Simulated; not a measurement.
# Co4N2, LDA: a self-consistent calculation at fixed positions

Program: an electronic-structure code (development build), plane waves with its own PAW datasets. The cell is strained, with displaced atoms. It was generated, and needn't be a real material.

## Input

Lengths are in Å, energies in eV and positions fractional. Keys for the starting density, mixing and convergence are left out.

```yaml
crystal:
  lattice:
    - [2.931577, 0.032204, -0.013977]
    - [0.051978, 4.845178, -0.107146]
    - [-0.021279, -0.101067, 4.43751]
  atoms:
    - { symbol: Co, position: [0.01699, 0.320114, 0.24865], spin: 3, spin_axis: [-0.39169, 0.85378, -0.34299] }
    - { symbol: Co, position: [0.518264, 0.149176, 0.777597], spin: 3, spin_axis: [-0.83788, 0.53421, 0.11216] }
    - { symbol: Co, position: [0.906504, 0.665787, 0.718472], spin: 3, spin_axis: [0.09619, -0.66548, 0.74019] }
    - { symbol: Co, position: [0.570532, 0.80872, 0.262804], spin: 3, spin_axis: [-0.07916, 0.88363, -0.46144] }
    - { symbol: "N", position: [0.97124, 0.995555, 0.96648] }
    - { symbol: "N", position: [0.481428, 0.536242, 0.511995] }
kpoints:
  mp_grid: { grid: [6, 4, 4], shift: [0.0, 0.0, 0.0] }
magnetization:
  noncollinear: true
  spin_orbit: false
scf:
  occupations: { method: methfessel_paxton, width: 0.0131 }
hamiltonian:
  pseudopotentials: { kind: paw }
  xc: lda
basis:
  ecutwfc: 420
```

## Result

- Free energy: -20996.7870 eV per cell, -3499.4645 eV per atom (its zero depends on the PAW datasets)
- Energy extrapolated to zero smearing: -20996.7870 eV per cell
- Valence electrons: 78
- k-points at the start of the run: 96
- Spin: spinor wavefunctions
- Total spin moment of the cell: about (-0.2, 1.4, -0.8) μB

Electrons near each atom are the smooth valence density's integral over a sphere (radii in Å: Co 1.39, N 1.02). The spheres may overlap, only waves up to 11 Å⁻¹ are summed, and the values aren't ionic charges. The spin moments are the program's own, under a smooth weight round each atom that overlaps its neighbours', so an atom can show some of a neighbour's spin and they needn't add up to the total.

| Atom | Electrons | Spin moment (x, y, z), μB |
|---|---|---|
| Co 1 | 16.77 | -0.08, 0.61, -0.36 |
| Co 2 | 17.24 | 0.00, 0.03, -0.02 |
| Co 3 | 17.81 | 0.00, -0.01, 0.00 |
| Co 4 | 17.07 | -0.10, 0.77, -0.45 |
| N 5 | 5.01 | -0.01, 0.05, -0.03 |
| N 6 | 5.14 | -0.01, 0.06, -0.03 |

Long-wave Fourier components of the smooth valence density, as its integral over the cell times exp(-iG·r), in electrons:

| h k l | d, Å | Re | Im |
|---|---|---|---|
| 0 1 0 | 4.841 | 0.43 | 2.35 |
| 0 0 1 | 4.434 | -1.48 | 0.69 |
| 0 1 -1 | 3.345 | 9.52 | -8.51 |
| 0 1 1 | 3.199 | 8.36 | -3.33 |
| 1 0 0 | 2.931 | -0.91 | 12.6 |
| 1 1 0 | 2.531 | -24.6 | -2.40 |
| 1 -1 0 | 2.484 | -4.50 | 3.71 |
| 1 0 -1 | 2.455 | 6.31 | 1.91 |
| 1 0 1 | 2.435 | -1.47 | -3.15 |
| 0 2 0 | 2.420 | -18.9 | -5.29 |
| 1 1 -1 | 2.228 | 31.0 | 2.58 |
| 0 0 2 | 2.217 | -35.4 | 1.67 |
| 1 -1 1 | 2.181 | 35.9 | -3.58 |
| 1 1 1 | 2.170 | -27.5 | 1.22 |

This state isn't known to be the ground state.
